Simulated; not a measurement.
# HgRe2Br2, HSE06: a self-consistent calculation at fixed positions

Program: an electronic-structure code (development build), plane waves with its own PAW datasets. The cell is a known structure type with other elements put in, at an estimated volume. It was generated, and needn't be a real material.

## Input

Lengths are in Å, energies in eV and positions fractional. Keys for the starting density, mixing and convergence are left out.

```yaml
crystal:
  lattice:
    - [4.30241977, 4.30241977, 0.0]
    - [4.30241977, -4.30241977, 0.0]
    - [0.0, 0.0, -4.30241977]
  atoms:
    - { symbol: Hg, position: [0.0, 0.0, 0.0] }
    - { symbol: Re, position: [0.25, 0.75, 0.0], spin: 2.0 }
    - { symbol: Re, position: [0.75, 0.25, 0.0], spin: -2.0 }
    - { symbol: Br, position: [0.25, 0.25, 0.5] }
    - { symbol: Br, position: [0.75, 0.75, 0.5] }
kpoints:
  mp_grid: { grid: [2, 2, 3], shift: [0, 0, 0] }
magnetization:
  spin_polarized: true
scf:
  occupations: { method: methfessel_paxton, width: 0.1603 }
hamiltonian:
  pseudopotentials: { kind: paw }
  xc: hse06
basis:
  ecutwfc: 420
```

## Result

The hybrid ran on the mesh above. Its free energy and density were then corrected to a 3×3×4 mesh, by adding the change that a PBE run showed between the two meshes.

- Free energy: -41110.8774 eV per cell, -8222.1755 eV per atom (its zero depends on the PAW datasets)
- Valence electrons: 64
- k-points at the start of the run: 6
- Spin: collinear
- Total spin moment of the cell: about 0.0 μB

Electrons near each atom are the smooth valence density's integral over a sphere (radii in Å: Hg 1.40, Re 1.40, Br 1.40). The spheres may overlap, only waves up to 11 Å⁻¹ are summed, and the values aren't ionic charges. The spin moments are the program's own, from other spheres that don't overlap.

| Atom | Electrons | Spin moment, μB |
|---|---|---|
| Hg 1 | 19.63 | 0.00 |
| Re 2 | 13.49 | 2.48 |
| Re 3 | 13.49 | -2.48 |
| Br 4 | 6.02 | 0.00 |
| Br 5 | 6.02 | 0.00 |

Long-wave Fourier components of the smooth valence density, as its integral over the cell times exp(-iG·r), in electrons:

| h k l | d, Å | Re | Im |
|---|---|---|---|
| 0 1 0 | 6.085 | 17.7 | 0.00 |
| 1 0 0 | 6.085 | 17.7 | 0.00 |
| 0 0 1 | 4.302 | 28.0 | 0.00 |
| 1 1 0 | 4.302 | 28.0 | 0.00 |
| 1 -1 0 | 4.302 | 3.41 | 0.00 |
| 0 1 1 | 3.513 | 14.2 | 0.00 |
| 0 1 -1 | 3.513 | 14.2 | 0.00 |
| 1 0 1 | 3.513 | 14.2 | 0.00 |
| 1 0 -1 | 3.513 | 14.2 | 0.00 |
| 0 2 0 | 3.042 | -9.81 | 0.00 |
| 1 1 1 | 3.042 | 35.3 | 0.00 |
| 1 1 -1 | 3.042 | 35.3 | 0.00 |
| 1 -1 1 | 3.042 | -9.81 | 0.00 |
| 1 -1 -1 | 3.042 | -9.81 | 0.00 |

This state isn't known to be the ground state.
